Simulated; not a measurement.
# TbMg, PBE: a self-consistent calculation at fixed positions

Program: an electronic-structure code (development build), plane waves with its own PAW datasets. The cell is a crystal's, with a point defect. It was generated, and needn't be a real material.

## Input

Lengths are in Å, energies in eV and positions fractional. Keys for the starting density, mixing and convergence are left out.

```yaml
crystal:
  lattice:
    - [3.691586, 0.016357, 0.082736]
    - [0.016357, 3.742597, 0.082416]
    - [0.082736, 0.082416, 3.617461]
  atoms:
    - { symbol: Tb, position: [0.010338, 0.947842, 0.976993] }
    - { symbol: Mg, position: [0.54852, 0.526919, 0.440231] }
kpoints:
  mp_grid: { grid: [5, 5, 5], shift: [0.5, 0.0, 0.5] }
magnetization:
  spin_polarized: false
scf:
  occupations: { method: fermi_dirac }
  lower_state_search: "off"
hamiltonian:
  pseudopotentials: { kind: paw }
  xc: pbe
basis:
  ecutwfc: 420
```

## Result

- Free energy: -11862.2945 eV per cell, -5931.1472 eV per atom (its zero depends on the PAW datasets)
- Energy extrapolated to zero smearing: -11861.8884 eV per cell
- Valence electrons: 29
- k-points at the start of the run: 63
- Spin: not polarised

Electrons near each atom are the smooth valence density's integral over a sphere (radii in Å: Tb 1.40, Mg 1.40). The spheres may overlap, only waves up to 11 Å⁻¹ are summed, and the values aren't ionic charges.

| Atom | Electrons |
|---|---|
| Tb 1 | 16.94 |
| Mg 2 | 9.09 |

Long-wave Fourier components of the smooth valence density, as its integral over the cell times exp(-iG·r), in electrons:

| h k l | d, Å | Re | Im |
|---|---|---|---|
| 0 1 0 | 3.740 | 5.04 | 5.68 |
| 1 0 0 | 3.689 | 5.91 | 1.48 |
| 0 0 1 | 3.612 | 5.87 | -0.94 |
| 0 1 1 | 2.658 | 15.9 | 6.17 |
| 1 0 1 | 2.641 | 17.1 | 1.31 |
| 1 1 0 | 2.636 | 16.0 | -0.32 |
| 1 -1 0 | 2.617 | 16.2 | -4.88 |
| 0 1 -1 | 2.542 | 15.5 | -1.53 |
| 1 0 -1 | 2.525 | 14.9 | -6.19 |
| 1 1 1 | 2.197 | 2.08 | 4.08 |
| 1 -1 1 | 2.120 | 2.42 | -3.48 |
| 1 -1 -1 | 2.118 | 2.08 | -1.41 |
| 1 1 -1 | 2.067 | 4.26 | 5.34 |
| 0 2 0 | 1.870 | 10.8 | 2.49 |

This state isn't known to be the ground state.
